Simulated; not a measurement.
# TiInPd2, a composed functional: a self-consistent calculation at fixed positions

Program: an electronic-structure code (development build), plane waves with its own PAW datasets. The cell is a known structure type with other elements put in, then strained and with its atoms displaced. It was generated, and needn't be a real material.

## Input

Lengths are in Å, energies in eV and positions fractional. Keys for the starting density, mixing and convergence are left out.

```yaml
crystal:
  lattice:
    - [0.081956, 3.051897, 3.243237]
    - [3.212126, -0.054154, 3.379348]
    - [3.176121, 3.152002, -0.018149]
  atoms:
    - { symbol: Ti, position: [0.47883, 0.502399, 0.534059], spin: 1.0 }
    - { symbol: In, position: [0.982332, 0.016614, 0.990301] }
    - { symbol: Pd, position: [0.258667, 0.234182, 0.240623], spin: -1.0 }
    - { symbol: Pd, position: [0.744667, 0.729214, 0.786298], spin: -1.0 }
kpoints:
  mp_grid: { grid: [3, 3, 3], shift: [0, 0, 0] }
magnetization:
  spin_polarized: true
scf:
  occupations: { method: fermi_dirac, width: 0.0141 }
hamiltonian:
  pseudopotentials: { kind: paw }
  xc:
    exchange: pbe
    correlation: pbe
    exx: { coeff: 0.467, omega: 0.12 }
basis:
  ecutwfc: 420
```

## Result

- Free energy: -22062.1638 eV per cell, -5515.5410 eV per atom (its zero depends on the PAW datasets)
- Energy extrapolated to zero smearing: -22062.1638 eV per cell
- Valence electrons: 61
- k-points at the start of the run: 14
- Spin: collinear
- Total spin moment of the cell: about 1.4 μB

Electrons near each atom are the smooth valence density's integral over a sphere (radii in Å: Ti 1.40, In 1.40, Pd 1.40). The spheres may overlap, only waves up to 11 Å⁻¹ are summed, and the values aren't ionic charges. The spin moments are the program's own, from other spheres that don't overlap.

| Atom | Electrons | Spin moment, μB |
|---|---|---|
| Ti 1 | 10.69 | 1.08 |
| In 2 | 11.68 | 0.00 |
| Pd 3 | 17.55 | 0.05 |
| Pd 4 | 17.55 | 0.06 |

Long-wave Fourier components of the smooth valence density, as the integral over the cell of the density times exp(-iG·r), in electrons:

| h k l | d, Å | Re | Im |
|---|---|---|---|
| 0 1 0 | 3.774 | 0.11 | -0.86 |
| 0 0 1 | 3.723 | 4.63 | 2.00 |
| 1 1 1 | 3.695 | -1.68 | 1.36 |
| 1 0 0 | 3.571 | -0.62 | -0.11 |
| 1 1 0 | 3.316 | -9.13 | -1.66 |
| 0 1 1 | 3.151 | -9.00 | -2.80 |
| 1 0 1 | 3.126 | -8.90 | 3.05 |
| 0 1 -1 | 2.331 | 29.0 | 3.74 |
| 1 2 1 | 2.328 | 29.4 | 1.60 |
| 1 0 -1 | 2.243 | 27.8 | 3.42 |
| 1 1 2 | 2.237 | 27.5 | -2.03 |
| 2 1 1 | 2.222 | 27.9 | 1.33 |
| 1 -1 0 | 2.202 | 27.3 | -0.20 |
| 1 2 0 | 2.025 | 1.03 | -0.74 |

This state isn't known to be the ground state.
